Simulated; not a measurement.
# Ag3SI, PBE with spin-orbit coupling: a self-consistent calculation at fixed positions

Program: an electronic-structure code (development build), plane waves with its own PAW datasets. The cell matches entry 1510010 of the Crystallography Open Database, at 1.046 times its volume per atom.

## Input

Lengths are in Å, energies in eV and positions fractional. Keys for the starting density, mixing and convergence are left out.

```yaml
crystal:
  lattice:
    - [4.963506, 0.0, 0.0]
    - [0.0, 4.963506, 0.0]
    - [0.0, 0.0, 4.963506]
  atoms:
    - { symbol: Ag, position: [0.5, 0.5, 0.0] }
    - { symbol: Ag, position: [0.0, 0.5, 0.5] }
    - { symbol: Ag, position: [0.5, 0.0, 0.5] }
    - { symbol: S, position: [0.5, 0.5, 0.5] }
    - { symbol: I, position: [0.0, 0.0, 0.0] }
kpoints:
  mp_grid: { grid: [4, 4, 4], shift: [0.0, 0.0, 0.0] }
magnetization:
  noncollinear: true
  spin_orbit: true
scf:
  occupations: { method: fermi_dirac, width: 0.0341 }
hamiltonian:
  pseudopotentials: { kind: paw_fr }
  xc: pbe
basis:
  ecutwfc: 420
```

## Result

- Free energy: -31196.9129 eV per cell, -6239.3826 eV per atom (its zero depends on the PAW datasets)
- Energy extrapolated to zero smearing: -31196.9129 eV per cell
- Valence electrons: 80
- k-points at the start of the run: 10
- Spin: spinor wavefunctions, with every site's spin moment under 0.01 μB

Electrons near each atom are the smooth valence density's integral over a sphere (radii in Å: Ag 1.40, S 1.32, I 1.40). The spheres may overlap, only waves up to 11 Å⁻¹ are summed, and the values aren't ionic charges.

| Atom | Electrons |
|---|---|
| Ag 1 | 17.95 |
| Ag 2 | 17.95 |
| Ag 3 | 17.95 |
| S 4 | 5.51 |
| I 5 | 15.04 |

Long-wave Fourier components of the smooth valence density, as its integral over the cell times exp(-iG·r), in electrons:

| h k l | d, Å | Re | Im |
|---|---|---|---|
| 0 0 1 | 4.963 | -6.76 | 0.00 |
| 0 1 0 | 4.963 | -6.76 | 0.00 |
| 1 0 0 | 4.963 | -6.76 | 0.00 |
| 0 1 1 | 3.510 | 0.77 | 0.00 |
| 0 1 -1 | 3.510 | 0.77 | 0.00 |
| 1 0 1 | 3.510 | 0.77 | 0.00 |
| 1 0 -1 | 3.510 | 0.77 | 0.00 |
| 1 1 0 | 3.510 | 0.77 | 0.00 |
| 1 -1 0 | 3.510 | 0.77 | 0.00 |
| 1 1 1 | 2.866 | 43.9 | 0.00 |
| 1 1 -1 | 2.866 | 43.9 | 0.00 |
| 1 -1 1 | 2.866 | 43.9 | 0.00 |
| 1 -1 -1 | 2.866 | 43.9 | 0.00 |
| 0 0 2 | 2.482 | 42.5 | 0.00 |

This state isn't known to be the ground state.
